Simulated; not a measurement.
# Na5ReO5, a composed functional: a self-consistent calculation at fixed positions

Program: an electronic-structure code (development build), plane waves with its own PAW datasets. The cell is a crystal's, with a point defect. It was generated, and needn't be a real material.

## Input

Lengths are in Å, energies in eV and positions fractional. Keys for the starting density, mixing and convergence are left out.

```yaml
crystal:
  lattice:
    - [2.825029, 4.408599, -0.026491]
    - [2.880833, -4.444951, -0.107157]
    - [2.139851, -0.06121, -5.196702]
  atoms:
    - { symbol: Na, position: [0.663124, 0.328022, 0.992568] }
    - { symbol: Na, position: [0.324612, 0.666927, 0.007174] }
    - { symbol: Na, position: [0.837962, 0.16764, 0.497105] }
    - { symbol: Na, position: [0.184973, 0.830586, 0.493442] }
    - { symbol: Na, position: [0.498268, 0.503899, 0.499089] }
    - { symbol: Re, position: [0.996715, 0.987583, 0.006566] }
    - { symbol: O, position: [0.64968, 0.914836, 0.208647] }
    - { symbol: O, position: [0.06515, 0.348193, 0.78506] }
    - { symbol: O, position: [0.342648, 0.071244, 0.785365] }
    - { symbol: O, position: [0.804466, 0.804481, 0.791207] }
    - { symbol: O, position: [0.201936, 0.217211, 0.196149] }
kpoints:
  mp_grid: { grid: [4, 4, 4], shift: [0.5, 0.0, 0.0] }
magnetization:
  spin_polarized: false
scf:
  occupations: { method: fermi_dirac }
  lower_state_search: "off"
hamiltonian:
  pseudopotentials: { kind: paw }
  xc: { exchange: r2scan, correlation: pbe }
basis:
  ecutwfc: 500
```

## Result

- Free energy: -21167.8978 eV per cell, -1924.3543 eV per atom (its zero depends on the PAW datasets)
- Energy extrapolated to zero smearing: -21167.8307 eV per cell
- Valence electrons: 90
- k-points at the start of the run: 32
- Spin: not polarised

Electrons near each atom are the smooth valence density's integral over a sphere (radii in Å: Na 1.40, Re 1.40, O 0.95). The spheres may overlap, only waves up to 11 Å⁻¹ are summed, and the values aren't ionic charges.

| Atom | Electrons |
|---|---|
| Na 1 | 8.74 |
| Na 2 | 8.73 |
| Na 3 | 8.61 |
| Na 4 | 8.52 |
| Na 5 | 8.65 |
| Re 6 | 15.09 |
| O 7 | 5.90 |
| O 8 | 5.83 |
| O 9 | 5.89 |
| O 10 | 5.79 |
| O 11 | 5.79 |

Long-wave Fourier components of the smooth valence density, as its integral over the cell times exp(-iG·r), in electrons:

| h k l | d, Å | Re | Im |
|---|---|---|---|
| 0 0 1 | 5.144 | 11.0 | 4.60 |
| 0 1 0 | 4.509 | 12.6 | -3.15 |
| 1 0 0 | 4.491 | 5.34 | -3.09 |
| 1 -1 0 | 4.426 | 10.5 | 5.82 |
| 0 1 1 | 4.216 | 5.80 | -3.32 |
| 1 0 1 | 4.144 | 4.29 | 4.18 |
| 1 -1 -1 | 3.385 | -1.00 | 1.05 |
| 1 -1 1 | 3.326 | 9.68 | -1.41 |
| 1 0 -1 | 2.930 | 2.26 | -3.97 |
| 0 1 -1 | 2.915 | 3.08 | 1.53 |
| 1 1 1 | 2.835 | -2.49 | -1.92 |
| 0 1 2 | 2.683 | -6.00 | 1.90 |
| 1 0 2 | 2.649 | -2.65 | 2.23 |
| 1 1 0 | 2.613 | 20.4 | -1.52 |

This state isn't known to be the ground state.
